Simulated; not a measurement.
# ClPd3, PBE with spin-orbit coupling: a self-consistent calculation at fixed positions

Program: an electronic-structure code (development build), plane waves with its own PAW datasets. The cell is a known structure type with other elements put in, at an estimated volume. It was generated, and needn't be a real material.

## Input

Lengths are in Å, energies in eV and positions fractional. Keys for the starting density, mixing and convergence are left out.

```yaml
crystal:
  lattice:
    - [3.95003479, 0.0, 0.0]
    - [0.0, 3.95003479, 0.0]
    - [0.0, 0.0, 3.95003479]
  atoms:
    - { symbol: Cl, position: [0.0, 0.0, 0.0] }
    - { symbol: Pd, position: [0.0, 0.5, 0.5], spin: 1, spin_axis: [0.0, 0.0, 1.0] }
    - { symbol: Pd, position: [0.5, 0.0, 0.5], spin: 1, spin_axis: [0.0, 0.0, 1.0] }
    - { symbol: Pd, position: [0.5, 0.5, 0.0], spin: 1, spin_axis: [0.0, 0.0, 1.0] }
kpoints:
  mp_grid: { grid: [5, 5, 5], shift: [0.0, 0.0, 0.0] }
magnetization:
  noncollinear: true
  spin_orbit: true
scf:
  occupations: { method: gaussian, width: 0.0408 }
hamiltonian:
  pseudopotentials: { kind: paw_fr }
  xc: pbe
basis:
  ecutwfc: 420
```

## Result

- Free energy: -22002.4813 eV per cell, -5500.6203 eV per atom (its zero depends on the PAW datasets)
- Energy extrapolated to zero smearing: -22002.4785 eV per cell
- Valence electrons: 61
- k-points at the start of the run: 18
- Spin: spinor wavefunctions
- Total spin moment of the cell: about (0.0, 0.0, 0.7) μB

Electrons near each atom are the smooth valence density's integral over a sphere (radii in Å: Cl 1.28, Pd 1.40). The spheres may overlap, only waves up to 11 Å⁻¹ are summed, and the values aren't ionic charges. The spin moments are the program's own, under a smooth weight round each atom that overlaps its neighbours', so an atom can show some of a neighbour's spin and they needn't add up to the total.

| Atom | Electrons | Spin moment (x, y, z), μB |
|---|---|---|
| Cl 1 | 6.19 | 0.00, 0.00, 0.03 |
| Pd 2 | 17.25 | 0.00, 0.00, 0.21 |
| Pd 3 | 17.25 | 0.00, 0.00, 0.21 |
| Pd 4 | 17.25 | 0.00, 0.00, 0.21 |

Long-wave Fourier components of the smooth valence density, as its integral over the cell times exp(-iG·r), in electrons:

| h k l | d, Å | Re | Im |
|---|---|---|---|
| 0 0 1 | 3.950 | -9.27 | 0.00 |
| 0 1 0 | 3.950 | -9.27 | 0.00 |
| 1 0 0 | 3.950 | -9.27 | 0.00 |
| 0 1 1 | 2.793 | -7.88 | 0.00 |
| 0 1 -1 | 2.793 | -7.88 | 0.00 |
| 1 0 1 | 2.793 | -7.88 | 0.00 |
| 1 0 -1 | 2.793 | -7.88 | 0.00 |
| 1 1 0 | 2.793 | -7.88 | 0.00 |
| 1 -1 0 | 2.793 | -7.88 | 0.00 |
| 1 1 1 | 2.281 | 28.7 | 0.00 |
| 1 1 -1 | 2.281 | 28.7 | 0.00 |
| 1 -1 1 | 2.281 | 28.7 | 0.00 |
| 1 -1 -1 | 2.281 | 28.7 | 0.00 |
| 0 0 2 | 1.975 | 23.2 | 0.00 |

This state isn't known to be the ground state.
